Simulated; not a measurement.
# Sr3Te2Br2O5, r2SCAN: a self-consistent calculation at fixed positions

Program: an electronic-structure code (development build), plane waves with its own PAW datasets. The cell is a known structure type with other elements put in, then strained and with its atoms displaced. It was generated, and needn't be a real material.

## Input

Lengths are in Å, energies in eV and positions fractional. Keys for the starting density, mixing and convergence are left out.

```yaml
crystal:
  lattice:
    - [-0.051159, 4.297749, -0.024498]
    - [4.345871, -0.051159, -0.045076]
    - [2.28432, 2.197733, -12.876084]
  atoms:
    - { symbol: Sr, position: [0.535722, 0.495267, 0.999772] }
    - { symbol: Sr, position: [0.342008, 0.364123, 0.323451] }
    - { symbol: Sr, position: [0.671995, 0.670655, 0.685083] }
    - { symbol: Te, position: [0.062851, 0.086351, 0.836866] }
    - { symbol: Te, position: [0.96074, 0.934334, 0.141939] }
    - { symbol: Br, position: [0.232575, 0.203406, 0.588568] }
    - { symbol: Br, position: [0.766617, 0.751446, 0.408196] }
    - { symbol: O, position: [0.578439, 0.098333, 0.831286] }
    - { symbol: O, position: [0.061878, 0.606704, 0.819377] }
    - { symbol: O, position: [0.450312, 0.887668, 0.1823] }
    - { symbol: O, position: [0.894648, 0.421617, 0.182228] }
    - { symbol: O, position: [0.013974, 0.03047, 0.99784] }
kpoints:
  mp_grid: { grid: [4, 4, 2], shift: [0.0, 0.5, 0.0] }
magnetization:
  spin_polarized: false
scf:
  occupations: { method: fermi_dirac }
  lower_state_search: "off"
hamiltonian:
  pseudopotentials: { kind: paw }
  xc: r2scan
basis:
  ecutwfc: 500
```

## Result

- Free energy: -33089.9213 eV per cell, -2757.4934 eV per atom (its zero depends on the PAW datasets)
- Energy extrapolated to zero smearing: -33089.8754 eV per cell
- Valence electrons: 106
- k-points at the start of the run: 16
- Spin: not polarised

Electrons near each atom are the smooth valence density's integral over a sphere (radii in Å: Sr 1.40, Te 1.40, Br 1.40, O 0.95). The spheres may overlap, only waves up to 11 Å⁻¹ are summed, and the values aren't ionic charges.

| Atom | Electrons |
|---|---|
| Sr 1 | 7.92 |
| Sr 2 | 7.96 |
| Sr 3 | 7.95 |
| Te 4 | 14.29 |
| Te 5 | 14.43 |
| Br 6 | 6.15 |
| Br 7 | 6.17 |
| O 8 | 5.67 |
| O 9 | 5.66 |
| O 10 | 5.63 |
| O 11 | 5.61 |
| O 12 | 5.81 |

Long-wave Fourier components of the smooth valence density, as its integral over the cell times exp(-iG·r), in electrons:

| h k l | d, Å | Re | Im |
|---|---|---|---|
| 0 0 1 | 12.838 | 24.1 | 1.09 |
| 0 0 2 | 6.419 | -15.4 | 0.27 |
| 0 1 1 | 4.298 | 17.8 | 1.24 |
| 0 0 3 | 4.279 | -18.0 | -3.71 |
| 0 1 0 | 4.269 | 13.4 | -0.47 |
| 1 0 1 | 4.246 | 15.4 | 3.70 |
| 1 0 0 | 4.229 | 15.2 | 1.67 |
| 0 1 2 | 3.907 | 8.30 | -4.02 |
| 1 0 2 | 3.858 | 3.52 | -0.95 |
| 0 1 -1 | 3.841 | 7.69 | -3.64 |
| 1 0 -1 | 3.822 | 10.5 | -0.40 |
| 0 1 3 | 3.352 | -11.1 | -1.23 |
| 1 0 3 | 3.315 | -12.8 | -3.78 |
| 0 1 -2 | 3.283 | -10.9 | 0.79 |

This state isn't known to be the ground state.
